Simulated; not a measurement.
# Y4Au8In4Ga7Sb7, r2SCAN: a self-consistent calculation at fixed positions

Program: an electronic-structure code (development build), plane waves with its own PAW datasets. The cell is a stack of two films. It was generated, and needn't be a real material.

## Input

Lengths are in Å, energies in eV and positions fractional. Keys for the starting density, mixing and convergence are left out.

```yaml
crystal:
  lattice:
    - [4.620884, 0.005695, -0.001617]
    - [-2.30551, 4.009128, 0.005491]
    - [-0.014145, 0.047301, 40.47212]
  atoms:
    - { symbol: "Y", position: [0.723574, 0.958445, 0.009538] }
    - { symbol: "Y", position: [0.31626, 0.295382, 0.12491] }
    - { symbol: "Y", position: [0.017017, 0.59457, 0.230153] }
    - { symbol: "Y", position: [0.656487, 0.958717, 0.350911] }
    - { symbol: Au, position: [0.64191, 0.946427, 0.099763] }
    - { symbol: Au, position: [0.28892, 0.298453, 0.207445] }
    - { symbol: Au, position: [0.002929, 0.622237, 0.316112] }
    - { symbol: Au, position: [0.691244, 0.031431, 0.436784] }
    - { symbol: Au, position: [0.326278, 0.31781, 0.040625] }
    - { symbol: Au, position: [0.958077, 0.633118, 0.151069] }
    - { symbol: Au, position: [0.652872, 0.956966, 0.261593] }
    - { symbol: Au, position: [0.298741, 0.315961, 0.37665] }
    - { symbol: In, position: [0.985606, 0.612517, 0.071764] }
    - { symbol: In, position: [0.651507, 0.970634, 0.181364] }
    - { symbol: In, position: [0.263199, 0.239201, 0.287759] }
    - { symbol: In, position: [0.996397, 0.600304, 0.400455] }
    - { symbol: Ga, position: [0.077911, 0.274658, 0.478865] }
    - { symbol: Ga, position: [0.737354, 0.544919, 0.553526] }
    - { symbol: Ga, position: [0.346539, 0.868683, 0.630901] }
    - { symbol: Ga, position: [0.101326, 0.2778, 0.70879] }
    - { symbol: Ga, position: [0.644406, 0.527238, 0.784067] }
    - { symbol: Ga, position: [0.364134, 0.867781, 0.863526] }
    - { symbol: Ga, position: [0.047664, 0.23736, 0.940234] }
    - { symbol: Sb, position: [0.682831, 0.553569, 0.49054] }
    - { symbol: Sb, position: [0.327046, 0.893087, 0.574644] }
    - { symbol: Sb, position: [0.055077, 0.265216, 0.643464] }
    - { symbol: Sb, position: [0.637415, 0.520306, 0.7254] }
    - { symbol: Sb, position: [0.396318, 0.910545, 0.805968] }
    - { symbol: Sb, position: [0.03227, 0.218716, 0.881765] }
    - { symbol: Sb, position: [0.730519, 0.597146, 0.962173] }
kpoints:
  mp_grid: { grid: [5, 5, 1], shift: [0.5, 0.0, 0.0] }
magnetization:
  spin_polarized: false
scf:
  occupations: { method: gaussian, width: 0.0246 }
  lower_state_search: "off"
hamiltonian:
  pseudopotentials: { kind: paw }
  xc: r2scan
basis:
  ecutwfc: 500
```

## Result

- Free energy: -215224.2181 eV per cell, -7174.1406 eV per atom (its zero depends on the PAW datasets)
- Energy extrapolated to zero smearing: -215224.2151 eV per cell
- Valence electrons: 444
- k-points at the start of the run: 13
- Spin: not polarised

Electrons near each atom are the smooth valence density's integral over a sphere (radii in Å: Y 1.40, Au 1.40, In 1.40, Ga 1.40, Sb 1.40). The spheres may overlap, only waves up to 11 Å⁻¹ are summed, and the values aren't ionic charges.

| Atom | Electrons |
|---|---|
| Y 1 | 8.99 |
| Y 2 | 8.96 |
| Y 3 | 9.08 |
| Y 4 | 8.88 |
| Au 5 | 17.99 |
| Au 6 | 18.09 |
| Au 7 | 17.92 |
| Au 8 | 17.90 |
| Au 9 | 17.95 |
| Au 10 | 17.99 |
| Au 11 | 17.96 |
| Au 12 | 18.05 |
| In 13 | 11.48 |
| In 14 | 11.54 |
| In 15 | 11.52 |
| In 16 | 11.54 |
| Ga 17 | 12.17 |
| Ga 18 | 11.97 |
| Ga 19 | 12.27 |
| Ga 20 | 12.12 |
| Ga 21 | 12.08 |
| Ga 22 | 12.11 |
| Ga 23 | 12.10 |
| Sb 24 | 13.21 |
| Sb 25 | 13.32 |
| Sb 26 | 13.19 |
| Sb 27 | 13.37 |
| Sb 28 | 13.28 |
| Sb 29 | 13.24 |
| Sb 30 | 13.28 |

Long-wave Fourier components of the smooth valence density, as its integral over the cell times exp(-iG·r), in electrons:

| h k l | d, Å | Re | Im |
|---|---|---|---|
| 0 0 1 | 40.472 | 3.68 | -60.2 |
| 0 0 2 | 20.236 | -13.1 | -6.78 |
| 0 0 3 | 13.491 | -4.34 | -12.4 |
| 0 0 4 | 10.118 | -11.1 | 1.08 |
| 0 0 5 | 8.094 | 0.97 | -8.10 |
| 0 0 6 | 6.745 | -11.0 | 4.33 |
| 0 0 7 | 5.782 | -3.05 | -5.39 |
| 0 0 8 | 5.059 | -1.08 | 9.28 |
| 0 0 9 | 4.497 | -15.6 | -0.07 |
| 0 0 10 | 4.047 | -3.02 | 17.6 |
| 0 1 0 | 4.012 | -13.6 | -17.3 |
| 1 0 0 | 4.009 | 4.74 | -0.70 |
| 1 -1 0 | 4.000 | 10.8 | 24.5 |
| 0 1 1 | 3.993 | 6.97 | -3.71 |

This state isn't known to be the ground state.
